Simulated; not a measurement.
# Fe2V2O8, a composed functional: a self-consistent calculation at fixed positions

Program: an electronic-structure code (development build), plane waves with its own PAW datasets. The cell matches entry 1544379 of the Crystallography Open Database, at 1.022 times its volume per atom.

## Input

Lengths are in Å, energies in eV and positions fractional. Keys for the starting density, mixing and convergence are left out.

```yaml
crystal:
  lattice:
    - [2.83481835, 4.16650404, 0.0]
    - [2.83481835, -4.16650404, 0.0]
    - [0.0, 0.0, -6.15657835]
  atoms:
    - { symbol: Fe, position: [0.0, 0.0, 0.0] }
    - { symbol: Fe, position: [0.0, 0.0, 0.5] }
    - { symbol: V, position: [0.3599, 0.6401, 0.75] }
    - { symbol: V, position: [0.6401, 0.3599, 0.25] }
    - { symbol: O, position: [0.2413, 0.7587, 0.9676] }
    - { symbol: O, position: [0.7587, 0.2413, 0.4676] }
    - { symbol: O, position: [0.7587, 0.2413, 0.0324] }
    - { symbol: O, position: [0.2413, 0.7587, 0.5324] }
    - { symbol: O, position: [0.2154, 0.2552, 0.75] }
    - { symbol: O, position: [0.7846, 0.7448, 0.25] }
    - { symbol: O, position: [0.2552, 0.2154, 0.25] }
    - { symbol: O, position: [0.7448, 0.7846, 0.75] }
kpoints:
  mp_grid: { grid: [4, 4, 3], shift: [0.0, 0.0, 0.5] }
magnetization:
  spin_polarized: false
scf:
  occupations: { method: fermi_dirac }
  lower_state_search: "off"
hamiltonian:
  pseudopotentials: { kind: paw }
  xc: { exchange: { pbe: 0.1, b88: 0.9 }, correlation: lda }
basis:
  ecutwfc: 420
```

## Result

- Free energy: -19527.0200 eV per cell, -1627.2517 eV per atom (its zero depends on the PAW datasets)
- Energy extrapolated to zero smearing: -19526.8407 eV per cell
- Valence electrons: 106
- k-points at the start of the run: 14
- Spin: not polarised

Electrons near each atom are the smooth valence density's integral over a sphere (radii in Å: Fe 1.40, V 1.40, O 0.95). The spheres may overlap, only waves up to 11 Å⁻¹ are summed, and the values aren't ionic charges.

| Atom | Electrons |
|---|---|
| Fe 1 | 15.82 |
| Fe 2 | 15.82 |
| V 3 | 14.53 |
| V 4 | 14.53 |
| O 5 | 5.71 |
| O 6 | 5.71 |
| O 7 | 5.71 |
| O 8 | 5.71 |
| O 9 | 5.69 |
| O 10 | 5.69 |
| O 11 | 5.69 |
| O 12 | 5.69 |

Long-wave Fourier components of the smooth valence density, as its integral over the cell times exp(-iG·r), in electrons:

| h k l | d, Å | Re | Im |
|---|---|---|---|
| 0 1 0 | 4.688 | 17.0 | 0.00 |
| 1 0 0 | 4.688 | 17.0 | 0.00 |
| 1 -1 0 | 4.167 | 21.6 | 0.00 |
| 0 1 1 | 3.729 | -18.1 | 0.00 |
| 0 1 -1 | 3.729 | 18.1 | 0.00 |
| 1 0 1 | 3.729 | 18.1 | 0.00 |
| 1 0 -1 | 3.729 | -18.1 | 0.00 |
| 1 -1 1 | 3.451 | -21.8 | 0.00 |
| 1 -1 -1 | 3.451 | 21.8 | 0.00 |
| 0 0 2 | 3.078 | 4.54 | 0.00 |
| 1 1 0 | 2.835 | 37.7 | 0.00 |
| 0 1 2 | 2.573 | 29.3 | 0.00 |
| 0 1 -2 | 2.573 | 29.3 | 0.00 |
| 1 0 2 | 2.573 | 29.3 | 0.00 |

This state isn't known to be the ground state.
